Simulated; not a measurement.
# Rh2Bi4, a composed functional: a self-consistent calculation at fixed positions

Program: an electronic-structure code (development build), plane waves with its own PAW datasets. The cell is a known structure type with other elements put in, at an estimated volume. It was generated, and needn't be a real material.

## Input

Lengths are in Å, energies in eV and positions fractional. Keys for the starting density, mixing and convergence are left out.

```yaml
crystal:
  lattice:
    - [-3.8739786, 3.8739786, 3.34261882]
    - [3.8739786, -3.8739786, 3.34261882]
    - [3.8739786, 3.8739786, -3.34261882]
  atoms:
    - { symbol: Rh, position: [0.25, 0.25, 0.0] }
    - { symbol: Rh, position: [0.75, 0.75, 0.0] }
    - { symbol: Bi, position: [0.6667, 0.1667, 0.8334] }
    - { symbol: Bi, position: [0.1667, 0.3333, 0.5] }
    - { symbol: Bi, position: [0.3333, 0.8333, 0.1666] }
    - { symbol: Bi, position: [0.8333, 0.6667, 0.5] }
kpoints:
  mp_grid: { grid: [4, 4, 4], shift: [0.5, 0.5, 0.5] }
magnetization:
  spin_polarized: false
scf:
  occupations: { method: fermi_dirac }
  lower_state_search: "off"
hamiltonian:
  pseudopotentials: { kind: paw }
  xc:
    exchange: { pbe: { weight: 1.0, kappa: 1.28, mu: 0.2302 } }
    correlation: pbesol
basis:
  ecutwfc: 420
```

## Result

- Free energy: -62625.3965 eV per cell, -10437.5661 eV per atom (its zero depends on the PAW datasets)
- Energy extrapolated to zero smearing: -62625.2897 eV per cell
- Valence electrons: 94
- k-points at the start of the run: 11
- Spin: not polarised

Electrons near each atom are the smooth valence density's integral over a sphere (radii in Å: Rh 1.40, Bi 1.40). The spheres may overlap, only waves up to 11 Å⁻¹ are summed, and the values aren't ionic charges.

| Atom | Electrons |
|---|---|
| Rh 1 | 15.78 |
| Rh 2 | 15.78 |
| Bi 3 | 12.60 |
| Bi 4 | 12.60 |
| Bi 5 | 12.60 |
| Bi 6 | 12.60 |

Long-wave Fourier components of the smooth valence density, as its integral over the cell times exp(-iG·r), in electrons:

| h k l | d, Å | Re | Im |
|---|---|---|---|
| 0 0 1 | 5.479 | 17.4 | 0.00 |
| 1 -1 0 | 5.479 | 17.4 | 0.00 |
| 1 -1 1 | 3.874 | 5.81 | 0.00 |
| 1 -1 -1 | 3.874 | 5.81 | 0.00 |
| 1 1 -1 | 3.343 | 11.7 | 0.00 |
| 0 1 1 | 3.076 | 24.1 | 0.00 |
| 0 1 -2 | 3.076 | -24.1 | 0.00 |
| 1 0 1 | 3.076 | -24.1 | 0.00 |
| 1 0 -2 | 3.076 | 24.1 | 0.00 |
| 1 -2 1 | 3.076 | 24.1 | 0.00 |
| 2 -1 0 | 3.076 | 24.1 | 0.00 |
| 2 -1 -1 | 3.076 | -24.1 | 0.00 |
| 1 -2 0 | 3.076 | -24.1 | 0.00 |
| 1 1 0 | 2.853 | -27.9 | 0.00 |

This state isn't known to be the ground state.
